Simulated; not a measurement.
# TeO2, a composed functional: a self-consistent calculation at fixed positions

Program: an electronic-structure code (development build), plane waves with its own PAW datasets. The system is an isolated atom, molecule or cluster in a periodic box.

## Input

Lengths are in Å, energies in eV and positions fractional. Keys for the starting density, mixing and convergence are left out.

```yaml
crystal:
  lattice:
    - [8.449223, 0.0, 0.0]
    - [0.0, 9.81475, 0.0]
    - [0.0, 0.0, 8.404657]
  atoms:
    - { symbol: Te, position: [0.494289777, 0.481854228, 0.439486629] }
    - { symbol: O, position: [0.562831472, 0.376345247, 0.560513371] }
    - { symbol: O, position: [0.437168528, 0.623654753, 0.52354104] }
kpoints:
  mp_grid: { grid: [1, 1, 1], shift: [0.0, 0.0, 0.0] }
magnetization:
  spin_polarized: false
scf:
  occupations: { method: fermi_dirac }
  lower_state_search: "off"
hamiltonian:
  pseudopotentials: { kind: paw }
  xc: { exchange: { rpbe: 0.74, pbe: 0.26 }, correlation: pbe }
basis:
  ecutwfc: 420
```

## Result

- Free energy: -8117.4533 eV per cell, -2705.8178 eV per atom (its zero depends on the PAW datasets)
- Energy extrapolated to zero smearing: -8117.4533 eV per cell
- Valence electrons: 28
- k-points at the start of the run: 1
- Spin: not polarised

Electrons near each atom are the smooth valence density's integral over a sphere (radii in Å: Te 1.40, O 0.95). The spheres may overlap, only waves up to 11 Å⁻¹ are summed, and the values aren't ionic charges.

| Atom | Electrons |
|---|---|
| Te 1 | 16.21 |
| O 2 | 5.99 |
| O 3 | 5.85 |

Long-wave Fourier components of the smooth valence density, as its integral over the cell times exp(-iG·r), in electrons:

| h k l | d, Å | Re | Im |
|---|---|---|---|
| 0 1 0 | 9.815 | -23.0 | -1.62 |
| 1 0 0 | 8.449 | -25.4 | -0.52 |
| 0 0 1 | 8.405 | -24.7 | -2.09 |
| 1 1 0 | 6.403 | 24.3 | 2.02 |
| 1 -1 0 | 6.403 | 17.8 | -1.03 |
| 0 1 1 | 6.384 | 20.6 | 3.93 |
| 0 1 -1 | 6.384 | 19.9 | -1.66 |
| 1 0 1 | 5.959 | 21.8 | 2.71 |
| 1 0 -1 | 5.959 | 23.2 | -1.56 |
| 1 1 1 | 5.093 | -21.2 | -3.54 |
| 1 1 -1 | 5.093 | -21.8 | 0.33 |
| 1 -1 1 | 5.093 | -14.8 | -2.99 |
| 1 -1 -1 | 5.093 | -16.4 | 4.14 |
| 0 2 0 | 4.907 | 12.1 | 2.80 |

This state isn't known to be the ground state.
